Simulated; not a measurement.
# Mo2As4, ωPBEh: a self-consistent calculation at fixed positions

Program: an electronic-structure code (development build), plane waves with its own PAW datasets. The cell is strained, with displaced atoms. It was generated, and needn't be a real material.

## Input

Lengths are in Å, energies in eV and positions fractional. Keys for the starting density, mixing and convergence are left out.

```yaml
crystal:
  lattice:
    - [0.058128, 3.224645, 0.02183]
    - [4.506439, -1.532467, 0.046657]
    - [-0.807269, 1.5546, -6.635118]
  atoms:
    - { symbol: Mo, position: [0.880156, 0.386609, 0.706836] }
    - { symbol: Mo, position: [0.199781, 0.633731, 0.326316] }
    - { symbol: As, position: [0.180721, 0.274935, 0.96965] }
    - { symbol: As, position: [0.869506, 0.722886, 0.034079] }
    - { symbol: As, position: [0.547078, 0.756422, 0.650895] }
    - { symbol: As, position: [0.391796, 0.219022, 0.395947] }
kpoints:
  mp_grid: { grid: [4, 3, 2], shift: [0, 0, 0] }
magnetization:
  spin_polarized: false
scf:
  occupations: { method: fermi_dirac, width: 0.0117 }
hamiltonian:
  pseudopotentials: { kind: paw }
  xc: wpbeh
basis:
  ecutwfc: 420
```

## Result

The hybrid ran on the mesh above. Its free energy and density were then corrected to a 6×4×3 mesh, by adding the change that a PBE run showed between the two meshes.

- Free energy: -29340.9181 eV per cell, -4890.1530 eV per atom (its zero depends on the PAW datasets)
- Valence electrons: 88
- k-points at the start of the run: 14
- Spin: not polarised

Electrons near each atom are the smooth valence density's integral over a sphere (radii in Å: Mo 1.40, As 1.40). The spheres may overlap, only waves up to 11 Å⁻¹ are summed, and the values aren't ionic charges.

| Atom | Electrons |
|---|---|
| Mo 1 | 13.19 |
| Mo 2 | 12.87 |
| As 3 | 14.40 |
| As 4 | 14.38 |
| As 5 | 14.52 |
| As 6 | 14.39 |

Long-wave Fourier components of the smooth valence density, as its integral over the cell times exp(-iG·r), in electrons:

| h k l | d, Å | Re | Im |
|---|---|---|---|
| 0 0 1 | 6.635 | -1.03 | 3.40 |
| 0 1 0 | 4.491 | -16.1 | 1.15 |
| 0 1 -1 | 3.981 | -1.57 | 2.83 |
| 0 1 1 | 3.503 | -0.55 | -1.55 |
| 0 0 2 | 3.317 | 6.67 | 2.31 |
| 1 0 0 | 3.027 | 1.76 | -7.26 |
| 1 0 1 | 2.950 | 5.53 | 3.11 |
| 1 -1 1 | 2.949 | 1.20 | -3.94 |
| 1 -1 0 | 2.906 | 6.87 | 1.23 |
| 0 1 -2 | 2.862 | -14.0 | -5.24 |
| 1 0 -1 | 2.593 | 30.6 | 3.58 |
| 1 -1 2 | 2.524 | 29.4 | -6.91 |
| 0 1 2 | 2.509 | 21.9 | -3.98 |
| 1 0 2 | 2.453 | 24.7 | -4.49 |

This state isn't known to be the ground state.
